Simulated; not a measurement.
# KRu2Ge9, r2SCAN: a self-consistent calculation at fixed positions

Program: an electronic-structure code (development build), plane waves with its own PAW datasets. The cell is a known structure type with other elements put in, then strained and with its atoms displaced. It was generated, and needn't be a real material.

## Input

Lengths are in Å, energies in eV and positions fractional. Keys for the starting density, mixing and convergence are left out.

```yaml
crystal:
  lattice:
    - [3.991496, 7.26622, -0.034933]
    - [-4.108363, 7.333694, -0.104133]
    - [0.033358, -0.038704, 3.964868]
  atoms:
    - { symbol: K, position: [0.011737, 0.99319, 0.06368] }
    - { symbol: Ru, position: [0.334582, 0.313636, 0.977048] }
    - { symbol: Ru, position: [0.652586, 0.67936, 0.003702] }
    - { symbol: Ge, position: [0.21095, 0.218911, 0.488886] }
    - { symbol: Ge, position: [0.833052, 0.397713, 0.574708] }
    - { symbol: Ge, position: [0.59094, 0.215738, 0.506377] }
    - { symbol: Ge, position: [0.825074, 0.784683, 0.49025] }
    - { symbol: Ge, position: [0.201785, 0.599747, 0.582467] }
    - { symbol: Ge, position: [0.45724, 0.740444, 0.463948] }
    - { symbol: Ge, position: [0.982726, 0.542081, 0.032965] }
    - { symbol: Ge, position: [0.535744, 0.476607, 0.013869] }
    - { symbol: Ge, position: [0.498637, 0.993013, 0.037194] }
kpoints:
  mp_grid: { grid: [3, 3, 5], shift: [0.0, 0.5, 0.5] }
magnetization:
  spin_polarized: false
scf:
  occupations: { method: fermi_dirac, width: 0.0541 }
  lower_state_search: "off"
hamiltonian:
  pseudopotentials: { kind: paw }
  xc: r2scan
basis:
  ecutwfc: 500
```

## Result

- Free energy: -52047.2891 eV per cell, -4337.2741 eV per atom (its zero depends on the PAW datasets)
- Energy extrapolated to zero smearing: -52047.2632 eV per cell
- Valence electrons: 167
- k-points at the start of the run: 23
- Spin: not polarised

Electrons near each atom are the smooth valence density's integral over a sphere (radii in Å: K 1.40, Ru 1.40, Ge 1.40). The spheres may overlap, only waves up to 11 Å⁻¹ are summed, and the values aren't ionic charges.

| Atom | Electrons |
|---|---|
| K 1 | 7.81 |
| Ru 2 | 15.50 |
| Ru 3 | 15.75 |
| Ge 4 | 12.95 |
| Ge 5 | 12.82 |
| Ge 6 | 12.82 |
| Ge 7 | 12.91 |
| Ge 8 | 12.81 |
| Ge 9 | 13.08 |
| Ge 10 | 13.21 |
| Ge 11 | 13.06 |
| Ge 12 | 13.26 |

Long-wave Fourier components of the smooth valence density, as its integral over the cell times exp(-iG·r), in electrons:

| h k l | d, Å | Re | Im |
|---|---|---|---|
| 1 1 0 | 7.298 | -28.2 | 1.11 |
| 0 1 0 | 7.130 | -29.9 | 2.17 |
| 1 0 0 | 7.034 | -24.6 | 4.32 |
| 1 2 0 | 4.201 | 7.31 | 2.06 |
| 2 1 0 | 4.141 | 8.45 | 8.65 |
| 1 -1 0 | 4.049 | 11.3 | -4.96 |
| 0 0 1 | 3.964 | -1.55 | 0.21 |
| 2 2 0 | 3.649 | 1.45 | -3.21 |
| 0 2 0 | 3.565 | -12.7 | -6.67 |
| 2 0 0 | 3.517 | 10.6 | -1.27 |
| 1 1 -1 | 3.511 | -5.97 | -5.77 |
| 0 1 -1 | 3.500 | -9.76 | 12.2 |
| 1 0 1 | 3.461 | -11.1 | 4.68 |
| 1 1 1 | 3.456 | -14.2 | 0.90 |

This state isn't known to be the ground state.
